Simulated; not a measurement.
# I2Na2O4H8, r2SCAN: a self-consistent calculation at fixed positions

Program: an electronic-structure code (development build), plane waves with its own PAW datasets. The cell is a slab in vacuum. It was generated, and needn't be a real material.

## Input

Lengths are in Å, energies in eV and positions fractional. Keys for the starting density, mixing and convergence are left out.

```yaml
crystal:
  lattice:
    - [7.629505, 0.0, 0.0]
    - [1.160417, 5.635084, 0.0]
    - [0.0, 0.0, 22.12470631]
  atoms:
    - { symbol: I, position: [0.374871, 0.404869, 0.46987702] }
    - { symbol: I, position: [0.808043, 0.753362, 0.38689736] }
    - { symbol: Na, position: [0.863496, 0.54067, 0.602683] }
    - { symbol: Na, position: [0.7725, 0.064261, 0.52221341] }
    - { symbol: O, position: [0.709279, 0.239473, 0.61581411] }
    - { symbol: O, position: [0.922534, 0.317252, 0.50116067] }
    - { symbol: O, position: [0.046626, 0.754383, 0.5571882] }
    - { symbol: O, position: [0.592106, 0.775506, 0.55982205] }
    - { symbol: H, position: [0.106806, 0.849912, 0.58256778] }
    - { symbol: H, position: [0.513479, 0.725522, 0.53022269] }
    - { symbol: H, position: [0.126118, 0.692586, 0.53186082] }
    - { symbol: H, position: [0.50654, 0.871212, 0.58288162] }
    - { symbol: H, position: [0.547147, 0.275178, 0.61512018] }
    - { symbol: H, position: [0.055893, 0.304853, 0.50078393] }
    - { symbol: H, position: [0.325857, 0.733498, 0.38418589] }
    - { symbol: H, position: [0.869027, 0.434852, 0.46723714] }
kpoints:
  mp_grid: { grid: [3, 3, 1], shift: [0.0, 0.5, 0.0] }
magnetization:
  spin_polarized: false
scf:
  occupations: { method: fermi_dirac, width: 0.0373 }
  lower_state_search: "off"
hamiltonian:
  pseudopotentials: { kind: paw }
  xc: r2scan
efield:
  axis: 3
  dipole_correction: true
  amplitude: 0.192
basis:
  ecutwfc: 500
```

## Result

- Free energy: -20434.7028 eV per cell, -1277.1689 eV per atom (its zero depends on the PAW datasets)
- Energy extrapolated to zero smearing: -20434.6995 eV per cell
- Valence electrons: 84
- k-points at the start of the run: 5
- Spin: not polarised

Electrons near each atom are the smooth valence density's integral over a sphere (radii in Å: I 1.40, Na 1.40, O 0.95, H 0.66). The spheres may overlap, only waves up to 11 Å⁻¹ are summed, and the values aren't ionic charges.

| Atom | Electrons |
|---|---|
| I 1 | 15.00 |
| I 2 | 15.02 |
| Na 3 | 8.29 |
| Na 4 | 8.43 |
| O 5 | 5.57 |
| O 6 | 5.95 |
| O 7 | 6.14 |
| O 8 | 6.05 |
| H 9 | 1.06 |
| H 10 | 1.04 |
| H 11 | 1.42 |
| H 12 | 1.19 |
| H 13 | 0.65 |
| H 14 | 0.96 |
| H 15 | 0.37 |
| H 16 | 0.88 |

Long-wave Fourier components of the smooth valence density, as its integral over the cell times exp(-iG·r), in electrons:

| h k l | d, Å | Re | Im |
|---|---|---|---|
| 0 0 1 | 22.125 | -73.8 | 1.75 |
| 0 0 2 | 11.062 | 48.2 | -4.25 |
| 1 0 0 | 7.473 | 5.18 | 27.3 |
| 0 0 3 | 7.375 | -19.0 | 7.11 |
| 1 0 1 | 7.080 | -5.99 | -20.6 |
| 1 0 -1 | 7.080 | -1.37 | -21.4 |
| 1 0 2 | 6.192 | 5.24 | 3.68 |
| 1 0 -2 | 6.192 | -5.26 | 7.62 |
| 0 1 0 | 5.635 | -13.5 | 7.01 |
| 0 0 4 | 5.531 | -1.98 | -8.88 |
| 0 1 1 | 5.461 | 19.1 | -4.30 |
| 0 1 -1 | 5.461 | 4.89 | -3.40 |
| 1 0 3 | 5.249 | -4.75 | 15.3 |
| 1 0 -3 | 5.249 | 12.6 | 5.67 |

This state isn't known to be the ground state.
